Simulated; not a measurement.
# HoZn5, a composed functional: a self-consistent calculation at fixed positions

Program: an electronic-structure code (development build), plane waves with its own PAW datasets. The cell is a known structure type with other elements put in, at an estimated volume. It was generated, and needn't be a real material.

## Input

Lengths are in Å, energies in eV and positions fractional. Keys for the starting density, mixing and convergence are left out.

```yaml
crystal:
  lattice:
    - [5.415837, 0.0, 0.0]
    - [-2.707918, 4.690257, 0.0]
    - [0.0, 0.0, 4.218792]
  atoms:
    - { symbol: Ho, position: [0.0, 0.0, 0.0] }
    - { symbol: Zn, position: [0.3333, 0.6667, 0.0] }
    - { symbol: Zn, position: [0.6666, 0.3333, 0.0] }
    - { symbol: Zn, position: [0.5, 0.0, 0.5] }
    - { symbol: Zn, position: [0.5, 0.5, 0.5] }
    - { symbol: Zn, position: [0.0, 0.5, 0.5] }
kpoints:
  mp_grid: { grid: [2, 2, 3], shift: [0, 0, 0] }
magnetization:
  spin_polarized: false
scf:
  occupations: { method: fermi_dirac, width: 0.0189 }
hamiltonian:
  pseudopotentials: { kind: paw }
  xc: { preset: r2scan0, exx: 0.19 }
basis:
  ecutwfc: 500
```

## Result

The hybrid ran on the mesh above. Its free energy and density were then corrected to a 4×4×4 mesh, by adding the change that an r2SCAN run showed between the two meshes.

- Free energy: -27947.2460 eV per cell, -4657.8743 eV per atom (its zero depends on the PAW datasets)
- Valence electrons: 81
- k-points at the start of the run: 6
- Spin: not polarised

Electrons near each atom are the smooth valence density's integral over a sphere (radii in Å: Ho 1.40, Zn 1.40). The spheres may overlap, only waves up to 11 Å⁻¹ are summed, and the values aren't ionic charges.

| Atom | Electrons |
|---|---|
| Ho 1 | 18.66 |
| Zn 2 | 11.38 |
| Zn 3 | 11.38 |
| Zn 4 | 11.35 |
| Zn 5 | 11.35 |
| Zn 6 | 11.35 |

Long-wave Fourier components of the smooth valence density, as the integral over the cell of the density times exp(-iG·r), in electrons:

| h k l | d, Å | Re | Im |
|---|---|---|---|
| 0 1 0 | 4.690 | -3.42 | 0.00 |
| 1 0 0 | 4.690 | -3.41 | 0.00 |
| 1 -1 0 | 4.690 | -3.41 | 0.00 |
| 0 0 1 | 4.219 | 6.31 | 0.00 |
| 0 1 1 | 3.137 | 13.8 | 0.00 |
| 0 1 -1 | 3.137 | 13.8 | 0.00 |
| 1 0 1 | 3.137 | 13.8 | 0.00 |
| 1 0 -1 | 3.137 | 13.8 | 0.00 |
| 1 -1 1 | 3.137 | 13.8 | 0.00 |
| 1 -1 -1 | 3.137 | 13.8 | 0.00 |
| 1 1 0 | 2.708 | 20.4 | 0.01 |
| 1 -2 0 | 2.708 | 20.4 | 0.01 |
| 2 -1 0 | 2.708 | 20.6 | 0.01 |
| 0 2 0 | 2.345 | 25.5 | 0.00 |

A later search on this cell and these settings reached a lower state, so the state above isn't the ground state. Spin polarisation was switched off, and a magnetic state may lie much lower.
